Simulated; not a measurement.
# Os2B4, PBE: a self-consistent calculation at fixed positions

Program: an electronic-structure code (development build), plane waves with its own PAW datasets. The cell is strained, with displaced atoms. It was generated, and needn't be a real material.

## Input

Lengths are in Å, energies in eV and positions fractional. Keys for the starting density, mixing and convergence are left out.

```yaml
crystal:
  lattice:
    - [4.775194, -0.155325, -0.027608]
    - [-0.095238, 2.896467, -0.058186]
    - [-0.024142, -0.082983, 4.110729]
  atoms:
    - { symbol: Os, position: [0.244931, 0.223327, 0.152903] }
    - { symbol: Os, position: [0.740799, 0.775298, 0.855913] }
    - { symbol: B, position: [0.056863, 0.233928, 0.629972] }
    - { symbol: B, position: [0.444354, 0.255801, 0.635836] }
    - { symbol: B, position: [0.565278, 0.780046, 0.348032] }
    - { symbol: B, position: [0.920365, 0.78508, 0.3704] }
kpoints:
  mp_grid: { grid: [4, 6, 5], shift: [0.5, 0.5, 0.0] }
magnetization:
  spin_polarized: false
scf:
  occupations: { method: gaussian, width: 0.1844 }
  lower_state_search: "off"
hamiltonian:
  pseudopotentials: { kind: paw }
  xc: pbe
basis:
  ecutwfc: 420
```

## Result

- Free energy: -23393.4039 eV per cell, -3898.9006 eV per atom (its zero depends on the PAW datasets)
- Energy extrapolated to zero smearing: -23393.3915 eV per cell
- Valence electrons: 44
- k-points at the start of the run: 60
- Spin: not polarised

Electrons near each atom are the smooth valence density's integral over a sphere (radii in Å: Os 1.40, B 1.15). The spheres may overlap, only waves up to 11 Å⁻¹ are summed, and the values aren't ionic charges.

| Atom | Electrons |
|---|---|
| Os 1 | 15.26 |
| Os 2 | 15.33 |
| B 3 | 3.30 |
| B 4 | 3.27 |
| B 5 | 3.38 |
| B 6 | 3.43 |

Long-wave Fourier components of the smooth valence density, as the integral over the cell of the density times exp(-iG·r), in electrons:

| h k l | d, Å | Re | Im |
|---|---|---|---|
| 1 0 0 | 4.767 | -0.42 | 0.39 |
| 0 0 1 | 4.108 | 8.68 | -0.51 |
| 1 0 -1 | 3.133 | 13.1 | 0.83 |
| 1 0 1 | 3.091 | -13.6 | -0.27 |
| 0 1 0 | 2.890 | 3.50 | 0.00 |
| 1 -1 0 | 2.547 | 16.5 | 0.80 |
| 0 1 -1 | 2.410 | 9.37 | 0.75 |
| 1 1 0 | 2.402 | -14.8 | -0.56 |
| 2 0 0 | 2.384 | -11.2 | -1.14 |
| 0 1 1 | 2.320 | -6.99 | 0.06 |
| 1 -1 1 | 2.193 | 4.62 | -0.03 |
| 1 -1 -1 | 2.137 | 7.25 | 0.58 |
| 1 1 -1 | 2.112 | -4.65 | -0.68 |
| 2 0 -1 | 2.074 | -7.61 | -0.97 |

This state isn't known to be the ground state.
